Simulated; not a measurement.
# Sn2Cr2N2, PBE +U: a self-consistent calculation at fixed positions

Program: an electronic-structure code (development build), plane waves with its own PAW datasets. The cell is a known structure type with other elements put in, then strained and with its atoms displaced. It was generated, and needn't be a real material.

## Input

Lengths are in Å, energies in eV and positions fractional. Keys for the starting density, mixing and convergence are left out.

```yaml
crystal:
  lattice:
    - [1.544036, 2.762981, 0.089407]
    - [-1.610063, 2.801102, -0.002584]
    - [0.300833, 0.163929, 9.834545]
  atoms:
    - { symbol: Sn, position: [0.060744, 0.995406, 0.014671] }
    - { symbol: Sn, position: [0.982792, 0.058943, 0.515745] }
    - { symbol: Cr, position: [0.320618, 0.304217, 0.238694], spin: 3.0 }
    - { symbol: Cr, position: [0.680092, 0.711893, 0.752137], spin: 3.0 }
    - { symbol: "N", position: [0.628819, 0.654255, 0.107843] }
    - { symbol: "N", position: [0.404818, 0.28399, 0.624362] }
kpoints:
  mp_grid: { grid: [7, 6, 2], shift: [0.0, 0.0, 0.5] }
magnetization:
  spin_polarized: true
scf:
  occupations: { method: gaussian, width: 0.0176 }
hamiltonian:
  pseudopotentials: { kind: paw }
  xc: pbe
  hubbard:
    projectors: all-electron-ortho-atomic
    sites: [{ species: Cr, l: d, u_eff: 6.77 }]
    double_counting: amf
basis:
  ecutwfc: 420
```

## Result

- Free energy: -19573.8437 eV per cell, -3262.3073 eV per atom (its zero depends on the PAW datasets)
- Energy extrapolated to zero smearing: -19573.8437 eV per cell
- Valence electrons: 66
- k-points at the start of the run: 42
- Spin: collinear
- Total spin moment of the cell: about 2.0 μB

Electrons near each atom are the smooth valence density's integral over a sphere (radii in Å: Sn 1.40, Cr 1.40, N 1.02). The spheres may overlap, only waves up to 11 Å⁻¹ are summed, and the values aren't ionic charges. The spin moments are the program's own, from other spheres that don't overlap.

| Atom | Electrons | Spin moment, μB |
|---|---|---|
| Sn 1 | 12.96 | 0.00 |
| Sn 2 | 12.81 | 0.01 |
| Cr 3 | 13.27 | 0.71 |
| Cr 4 | 13.31 | 0.65 |
| N 5 | 5.19 | 0.03 |
| N 6 | 5.13 | 0.03 |

Long-wave Fourier components of the smooth valence density, as its integral over the cell times exp(-iG·r), in electrons:

| h k l | d, Å | Re | Im |
|---|---|---|---|
| 0 0 1 | 9.818 | 1.47 | 0.51 |
| 0 0 2 | 4.909 | -0.96 | -14.0 |
| 0 0 3 | 3.272 | -1.55 | -0.70 |
| 1 1 0 | 2.780 | -0.73 | -4.07 |
| 0 1 0 | 2.771 | 7.06 | -2.72 |
| 1 0 0 | 2.711 | 1.87 | -1.50 |
| 1 1 1 | 2.699 | 7.25 | -5.78 |
| 0 1 -1 | 2.692 | 12.1 | 5.13 |
| 1 0 1 | 2.660 | -14.0 | -1.21 |
| 1 1 -1 | 2.652 | -7.89 | -3.72 |
| 0 1 1 | 2.641 | -13.3 | 8.02 |
| 1 0 -1 | 2.568 | 12.4 | -0.53 |
| 1 1 2 | 2.454 | 24.7 | -5.17 |
| 0 0 4 | 2.454 | 22.9 | -4.21 |

A later search on this cell and these settings reached a state 2.4 meV per atom lower, so the state above isn't the ground state.
